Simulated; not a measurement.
# As2CaTl2, a composed functional: a self-consistent calculation at fixed positions

Program: an electronic-structure code (development build), plane waves with its own PAW datasets. The cell is a known structure type with other elements put in, then strained and with its atoms displaced. It was generated, and needn't be a real material.

## Input

Lengths are in Å, energies in eV and positions fractional. Keys for the starting density, mixing and convergence are left out.

```yaml
crystal:
  lattice:
    - [4.698475, -0.11909, -0.0451]
    - [-2.452373, 4.025023, -0.01009]
    - [-0.075962, -0.063481, 7.922331]
  atoms:
    - { symbol: As, position: [0.308187, 0.701358, 0.256318] }
    - { symbol: As, position: [0.747444, 0.424254, 0.702804] }
    - { symbol: Ca, position: [0.95784, 0.997713, 0.037925] }
    - { symbol: Tl, position: [0.373693, 0.645433, 0.67525] }
    - { symbol: Tl, position: [0.612881, 0.290196, 0.368276] }
kpoints:
  mp_grid: { grid: [3, 3, 1], shift: [0, 0, 0] }
magnetization:
  spin_polarized: false
scf:
  occupations: { method: fermi_dirac }
hamiltonian:
  pseudopotentials: { kind: paw }
  xc:
    exchange: pbe
    correlation: pbe
    exx: { coeff: 0.15, omega: 0.18 }
basis:
  ecutwfc: 420
```

## Result

The hybrid ran on the mesh above. Its free energy and density were then corrected to a 5×5×3 mesh, by adding the change that a PBE run showed between the two meshes.

- Free energy: -34423.3528 eV per cell, -6884.6706 eV per atom (its zero depends on the PAW datasets)
- Valence electrons: 66
- k-points at the start of the run: 5
- Spin: not polarised

Electrons near each atom are the smooth valence density's integral over a sphere (radii in Å: As 1.40, Ca 1.40, Tl 1.40). The spheres may overlap, only waves up to 11 Å⁻¹ are summed, and the values aren't ionic charges.

| Atom | Electrons |
|---|---|
| As 1 | 14.06 |
| As 2 | 14.14 |
| Ca 3 | 8.28 |
| Tl 4 | 11.42 |
| Tl 5 | 11.39 |

Long-wave Fourier components of the smooth valence density, as its integral over the cell times exp(-iG·r), in electrons:

| h k l | d, Å | Re | Im |
|---|---|---|---|
| 0 0 1 | 7.920 | -9.30 | -0.91 |
| 1 -1 0 | 4.132 | -13.3 | -0.75 |
| 0 1 0 | 3.961 | -14.8 | 4.47 |
| 0 0 2 | 3.960 | -21.5 | -7.12 |
| 1 0 0 | 3.950 | -10.7 | 1.98 |
| 1 -1 -1 | 3.677 | 6.46 | 1.28 |
| 1 -1 1 | 3.651 | 15.0 | 9.81 |
| 1 0 -1 | 3.571 | 24.5 | -4.08 |
| 0 1 -1 | 3.567 | 8.69 | 14.1 |
| 0 1 1 | 3.519 | 16.7 | -6.88 |
| 1 0 1 | 3.499 | 1.03 | -0.34 |
| 1 -1 -2 | 2.872 | 10.1 | 1.80 |
| 1 -1 2 | 2.847 | 22.8 | -3.62 |
| 1 0 -2 | 2.832 | 12.5 | 8.33 |

This state isn't known to be the ground state.
